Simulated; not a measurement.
# NBrSr2, r2SCAN: a self-consistent calculation at fixed positions

Program: an electronic-structure code (development build), plane waves with its own PAW datasets. The cell is a known structure type with other elements put in, then strained and with its atoms displaced. It was generated, and needn't be a real material.

## Input

Lengths are in Å, energies in eV and positions fractional. Keys for the starting density, mixing and convergence are left out.

```yaml
crystal:
  lattice:
    - [1.975022, 3.434229, 0.017461]
    - [-1.986885, 3.441078, 0.029167]
    - [-0.017016, -2.243543, 7.203626]
  atoms:
    - { symbol: "N", position: [0.485502, 0.456502, 0.494401] }
    - { symbol: Br, position: [0.999487, 0.982245, 0.99504] }
    - { symbol: Sr, position: [0.223578, 0.232094, 0.689943] }
    - { symbol: Sr, position: [0.808625, 0.728532, 0.30695] }
kpoints:
  mp_grid: { grid: [5, 5, 3], shift: [0.5, 0.5, 0.0] }
magnetization:
  spin_polarized: false
scf:
  occupations: { method: fermi_dirac }
  lower_state_search: "off"
hamiltonian:
  pseudopotentials: { kind: paw }
  xc: r2scan
basis:
  ecutwfc: 500
```

## Result

- Free energy: -10293.8593 eV per cell, -2573.4648 eV per atom (its zero depends on the PAW datasets)
- Energy extrapolated to zero smearing: -10293.8593 eV per cell
- Valence electrons: 32
- k-points at the start of the run: 38
- Spin: not polarised

Electrons near each atom are the smooth valence density's integral over a sphere (radii in Å: N 1.02, Br 1.40, Sr 1.40). The spheres may overlap, only waves up to 11 Å⁻¹ are summed, and the values aren't ionic charges.

| Atom | Electrons |
|---|---|
| N 1 | 4.68 |
| Br 2 | 6.19 |
| Sr 3 | 8.10 |
| Sr 4 | 8.11 |

Long-wave Fourier components of the smooth valence density, as the integral over the cell of the density times exp(-iG·r), in electrons:

| h k l | d, Å | Re | Im |
|---|---|---|---|
| 0 0 1 | 7.219 | -5.03 | -0.05 |
| 0 0 2 | 3.609 | -0.36 | 0.37 |
| 0 1 0 | 3.401 | -0.44 | -0.71 |
| 1 1 -1 | 3.388 | 0.92 | -1.00 |
| 1 0 0 | 3.386 | 2.34 | -0.64 |
| 1 1 0 | 3.289 | -2.99 | 1.54 |
| 1 0 -1 | 3.266 | -2.93 | 1.24 |
| 0 1 -1 | 3.265 | -2.39 | 0.09 |
| 0 1 1 | 2.918 | 14.5 | 2.60 |
| 1 0 1 | 2.898 | 13.4 | -0.10 |
| 1 1 -2 | 2.884 | 13.9 | 1.20 |
| 1 1 1 | 2.710 | 4.15 | -0.72 |
| 1 0 -2 | 2.686 | 2.73 | -0.64 |
| 0 1 -2 | 2.677 | 4.63 | 0.05 |

This state isn't known to be the ground state.
